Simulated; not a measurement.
# K2OsF5, PBE with spin-orbit coupling: a self-consistent calculation at fixed positions

Program: an electronic-structure code (development build), plane waves with its own PAW datasets. The cell is a known structure type with other elements put in, at an estimated volume. It was generated, and needn't be a real material.

## Input

Lengths are in Å, energies in eV and positions fractional. Keys for the starting density, mixing and convergence are left out.

```yaml
crystal:
  lattice:
    - [5.907393, 0.0, 0.0]
    - [0.0, 5.907393, 0.0]
    - [0.0, 0.0, 3.663277]
  atoms:
    - { symbol: K, position: [0.0, 0.5, 0.5] }
    - { symbol: K, position: [0.5, 0.0, 0.5] }
    - { symbol: Os, position: [0.0, 0.0, 0.0], spin: 2, spin_axis: [0.0, 0.0, 1.0] }
    - { symbol: F, position: [0.0, 0.0, 0.5] }
    - { symbol: F, position: [0.219, 0.219, 0.0] }
    - { symbol: F, position: [0.781, 0.219, 0.0] }
    - { symbol: F, position: [0.781, 0.781, 0.0] }
    - { symbol: F, position: [0.219, 0.781, 0.0] }
kpoints:
  mp_grid: { grid: [3, 3, 5], shift: [0.0, 0.0, 0.0] }
magnetization:
  noncollinear: true
  spin_orbit: true
scf:
  occupations: { method: fermi_dirac }
hamiltonian:
  pseudopotentials: { kind: paw_fr }
  xc: pbe
basis:
  ecutwfc: 420
```

## Result

- Free energy: -18530.7361 eV per cell, -2316.3420 eV per atom (its zero depends on the PAW datasets)
- Energy extrapolated to zero smearing: -18530.6980 eV per cell
- Valence electrons: 69
- k-points at the start of the run: 9
- Spin: spinor wavefunctions
- Total spin moment of the cell: about (0.0, 0.0, 0.3) μB

Electrons near each atom are the smooth valence density's integral over a sphere (radii in Å: K 1.40, Os 1.40, F 0.96). The spheres may overlap, only waves up to 11 Å⁻¹ are summed, and the values aren't ionic charges. The spin moments are the program's own, under a smooth weight round each atom that overlaps its neighbours', so an atom can show some of a neighbour's spin and they needn't add up to the total.

| Atom | Electrons | Spin moment (x, y, z), μB |
|---|---|---|
| K 1 | 7.85 | 0.00, 0.00, 0.00 |
| K 2 | 7.85 | 0.00, 0.00, 0.00 |
| Os 3 | 17.02 | 0.00, 0.00, 0.19 |
| F 4 | 6.99 | 0.00, 0.00, 0.04 |
| F 5 | 6.84 | 0.00, 0.00, 0.04 |
| F 6 | 6.84 | 0.00, 0.00, 0.04 |
| F 7 | 6.84 | 0.00, 0.00, 0.04 |
| F 8 | 6.84 | 0.00, 0.00, 0.04 |

Long-wave Fourier components of the smooth valence density, as its integral over the cell times exp(-iG·r), in electrons:

| h k l | d, Å | Re | Im |
|---|---|---|---|
| 0 1 0 | 5.907 | 25.2 | 0.00 |
| 1 0 0 | 5.907 | 25.2 | 0.00 |
| 1 1 0 | 4.177 | 5.89 | 0.00 |
| 1 -1 0 | 4.177 | 5.89 | 0.00 |
| 0 0 1 | 3.663 | 17.1 | 0.00 |
| 0 1 1 | 3.113 | 8.14 | 0.00 |
| 0 1 -1 | 3.113 | 8.14 | 0.00 |
| 1 0 1 | 3.113 | 8.14 | 0.00 |
| 1 0 -1 | 3.113 | 8.14 | 0.00 |
| 0 2 0 | 2.954 | 4.05 | 0.00 |
| 2 0 0 | 2.954 | 4.05 | 0.00 |
| 1 1 1 | 2.754 | 13.3 | 0.00 |
| 1 1 -1 | 2.754 | 13.3 | 0.00 |
| 1 -1 1 | 2.754 | 13.3 | 0.00 |

This state isn't known to be the ground state.
